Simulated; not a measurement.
# HfF6Rb2, a composed functional: a self-consistent calculation at fixed positions

Program: an electronic-structure code (development build), plane waves with its own PAW datasets. The cell is strained, with displaced atoms. It was generated, and needn't be a real material.

## Input

Lengths are in Å, energies in eV and positions fractional. Keys for the starting density, mixing and convergence are left out.

```yaml
crystal:
  lattice:
    - [6.22822, 0.097734, -0.020959]
    - [-3.02947, 5.381871, -0.019855]
    - [-0.016452, -0.027495, 4.938528]
  atoms:
    - { symbol: Hf, position: [0.004984, 0.977668, 0.00576] }
    - { symbol: F, position: [0.16535, 0.820355, 0.205022] }
    - { symbol: F, position: [0.166503, 0.330308, 0.181287] }
    - { symbol: F, position: [0.670386, 0.823233, 0.202379] }
    - { symbol: F, position: [0.837119, 0.171705, 0.799049] }
    - { symbol: F, position: [0.341747, 0.165515, 0.801851] }
    - { symbol: F, position: [0.830801, 0.669214, 0.790123] }
    - { symbol: Rb, position: [0.32424, 0.676009, 0.697792] }
    - { symbol: Rb, position: [0.663777, 0.333103, 0.310133] }
kpoints:
  mp_grid: { grid: [4, 4, 4], shift: [0.0, 0.5, 0.0] }
magnetization:
  spin_polarized: false
scf:
  occupations: { method: gaussian, width: 0.0875 }
  lower_state_search: "off"
hamiltonian:
  pseudopotentials: { kind: paw }
  xc: { exchange: r2scan, correlation: pbe }
basis:
  ecutwfc: 500
```

## Result

- Free energy: -27159.7187 eV per cell, -3017.7465 eV per atom (its zero depends on the PAW datasets)
- Energy extrapolated to zero smearing: -27159.7187 eV per cell
- Valence electrons: 86
- k-points at the start of the run: 32
- Spin: not polarised

Electrons near each atom are the smooth valence density's integral over a sphere (radii in Å: Hf 1.40, F 0.96, Rb 1.40). The spheres may overlap, only waves up to 11 Å⁻¹ are summed, and the values aren't ionic charges.

| Atom | Electrons |
|---|---|
| Hf 1 | 24.16 |
| F 2 | 6.79 |
| F 3 | 6.75 |
| F 4 | 6.75 |
| F 5 | 6.73 |
| F 6 | 6.75 |
| F 7 | 6.78 |
| Rb 8 | 7.46 |
| Rb 9 | 7.46 |

Long-wave Fourier components of the smooth valence density, as its integral over the cell times exp(-iG·r), in electrons:

| h k l | d, Å | Re | Im |
|---|---|---|---|
| 1 0 0 | 5.475 | 22.1 | -0.64 |
| 0 1 0 | 5.428 | 21.3 | 3.51 |
| 1 -1 0 | 5.330 | 21.0 | -4.34 |
| 0 0 1 | 4.938 | 29.3 | -0.33 |
| 1 0 -1 | 3.688 | 24.3 | -0.97 |
| 0 1 -1 | 3.673 | 20.1 | 1.81 |
| 1 0 1 | 3.647 | 21.3 | -2.17 |
| 0 1 1 | 3.633 | 24.1 | 1.72 |
| 1 -1 -1 | 3.623 | 21.3 | -0.66 |
| 1 -1 1 | 3.622 | 24.4 | -3.61 |
| 1 1 0 | 3.172 | 15.2 | 2.14 |
| 2 -1 0 | 3.113 | 14.7 | -0.75 |
| 1 -2 0 | 3.087 | 14.0 | -5.22 |
| 2 0 0 | 2.738 | -3.11 | -0.93 |

This state isn't known to be the ground state.
